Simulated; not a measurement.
# Sm2O2, r2SCAN: a self-consistent calculation at fixed positions

Program: an electronic-structure code (development build), plane waves with its own PAW datasets. The cell is a known structure type with other elements put in, at an estimated volume. It was generated, and needn't be a real material.

## Input

Lengths are in Å, energies in eV and positions fractional. Keys for the starting density, mixing and convergence are left out.

```yaml
crystal:
  lattice:
    - [5.22805017, 2.61402508, 2.61402508]
    - [2.61402508, 5.22805017, 2.61402508]
    - [2.61402508, 2.61402508, 5.22805017]
  atoms:
    - { symbol: Sm, position: [0.0, 0.0, 0.0], spin: 6.0 }
    - { symbol: Sm, position: [0.5, 0.5, 0.5], spin: 6.0 }
    - { symbol: O, position: [0.25, 0.25, 0.25] }
    - { symbol: O, position: [0.75, 0.75, 0.75] }
kpoints:
  mp_grid: { grid: [6, 6, 6], shift: [0.5, 0.5, 0.5] }
magnetization:
  spin_polarized: true
scf:
  occupations: { method: fermi_dirac, width: 0.0117 }
hamiltonian:
  pseudopotentials: { kind: paw }
  xc: r2scan
basis:
  ecutwfc: 500
```

## Result

- Free energy: -17660.4023 eV per cell, -4415.1006 eV per atom (its zero depends on the PAW datasets)
- Energy extrapolated to zero smearing: -17660.4011 eV per cell
- Valence electrons: 44
- k-points at the start of the run: 108 (the crystal's symmetry wasn't imposed)
- Spin: collinear
- Total spin moment of the cell: about 11.9 μB

Electrons near each atom are the smooth valence density's integral over a sphere (radii in Å: Sm 1.40, O 0.95). The spheres may overlap, only waves up to 11 Å⁻¹ are summed, and the values aren't ionic charges. The spin moments are the program's own, from other spheres that don't overlap.

| Atom | Electrons | Spin moment, μB |
|---|---|---|
| Sm 1 | 13.78 | 5.64 |
| Sm 2 | 13.78 | 5.64 |
| O 3 | 5.62 | -0.07 |
| O 4 | 5.62 | -0.07 |

Long-wave Fourier components of the smooth valence density, as its integral over the cell times exp(-iG·r), in electrons:

| h k l | d, Å | Re | Im |
|---|---|---|---|
| 1 0 1 | 3.018 | 8.55 | 0.00 |
| 0 1 1 | 3.018 | 8.56 | 0.00 |
| 1 1 0 | 3.018 | 8.55 | 0.00 |
| 2 2 2 | 3.018 | 8.56 | 0.00 |
| 1 1 2 | 2.614 | 23.6 | 0.00 |
| 1 2 1 | 2.614 | 23.6 | 0.00 |
| 2 1 1 | 2.614 | 23.6 | 0.00 |
| 0 1 -1 | 1.848 | 14.2 | 0.00 |
| 1 0 -1 | 1.848 | 14.2 | 0.00 |
| 1 -1 0 | 1.848 | 14.2 | 0.00 |
| 3 2 3 | 1.848 | 14.2 | 0.00 |
| 2 3 3 | 1.848 | 14.2 | 0.00 |
| 3 3 2 | 1.848 | 14.2 | 0.00 |
| 0 1 2 | 1.767 | 0.03 | 0.00 |

This state isn't known to be the ground state. An open f shell has many self-consistent states, and a run often ends in a higher one.
